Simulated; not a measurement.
# HgYCs2Cl6, BLYP: a self-consistent calculation at fixed positions

Program: an electronic-structure code (development build), plane waves with its own PAW datasets. The cell is a known structure type with other elements put in, at an estimated volume. It was generated, and needn't be a real material.

## Input

Lengths are in Å, energies in eV and positions fractional. Keys for the starting density, mixing and convergence are left out.

```yaml
crystal:
  lattice:
    - [0.0, 5.438044, 5.438044]
    - [5.438044, 0.0, 5.438044]
    - [5.438044, 5.438044, 0.0]
  atoms:
    - { symbol: Hg, position: [0.0, 0.0, 0.0] }
    - { symbol: "Y", position: [0.5, 0.5, 0.5] }
    - { symbol: Cs, position: [0.25, 0.25, 0.25] }
    - { symbol: Cs, position: [0.75, 0.75, 0.75] }
    - { symbol: Cl, position: [0.7477, 0.2523, 0.2523] }
    - { symbol: Cl, position: [0.2523, 0.7477, 0.2523] }
    - { symbol: Cl, position: [0.2523, 0.7477, 0.7477] }
    - { symbol: Cl, position: [0.7477, 0.2523, 0.7477] }
    - { symbol: Cl, position: [0.2523, 0.2523, 0.7477] }
    - { symbol: Cl, position: [0.7477, 0.7477, 0.2523] }
kpoints:
  mp_grid: { grid: [3, 3, 3], shift: [0.0, 0.0, 0.0] }
magnetization:
  spin_polarized: false
scf:
  occupations: { method: fermi_dirac }
  lower_state_search: "off"
hamiltonian:
  pseudopotentials: { kind: paw }
  xc: blyp
basis:
  ecutwfc: 420
```

## Result

- Free energy: -35606.3239 eV per cell, -3560.6324 eV per atom (its zero depends on the PAW datasets)
- Energy extrapolated to zero smearing: -35606.2727 eV per cell
- Valence electrons: 91
- k-points at the start of the run: 4
- Spin: not polarised

Electrons near each atom are the smooth valence density's integral over a sphere (radii in Å: Hg 1.40, Y 1.40, Cs 1.40, Cl 1.28). The spheres may overlap, only waves up to 11 Å⁻¹ are summed, and the values aren't ionic charges.

| Atom | Electrons |
|---|---|
| Hg 1 | 18.52 |
| Y 2 | 8.77 |
| Cs 3 | 6.67 |
| Cs 4 | 6.67 |
| Cl 5 | 6.23 |
| Cl 6 | 6.23 |
| Cl 7 | 6.23 |
| Cl 8 | 6.23 |
| Cl 9 | 6.23 |
| Cl 10 | 6.23 |

Long-wave Fourier components of the smooth valence density, as its integral over the cell times exp(-iG·r), in electrons:

| h k l | d, Å | Re | Im |
|---|---|---|---|
| 0 1 0 | 6.279 | 8.42 | 0.00 |
| 1 0 0 | 6.279 | 8.42 | 0.00 |
| 1 1 1 | 6.279 | 8.42 | 0.00 |
| 0 0 1 | 6.279 | 8.42 | 0.00 |
| 0 1 1 | 5.438 | 24.5 | 0.00 |
| 1 0 1 | 5.438 | 24.5 | 0.00 |
| 1 1 0 | 5.438 | 24.5 | 0.00 |
| 0 1 -1 | 3.845 | 20.8 | 0.00 |
| 1 0 -1 | 3.845 | 20.8 | 0.00 |
| 1 1 2 | 3.845 | 20.8 | 0.00 |
| 1 2 1 | 3.845 | 20.8 | 0.00 |
| 1 -1 0 | 3.845 | 20.8 | 0.00 |
| 2 1 1 | 3.845 | 20.8 | 0.00 |
| 0 2 1 | 3.279 | 7.83 | 0.00 |

This state isn't known to be the ground state.
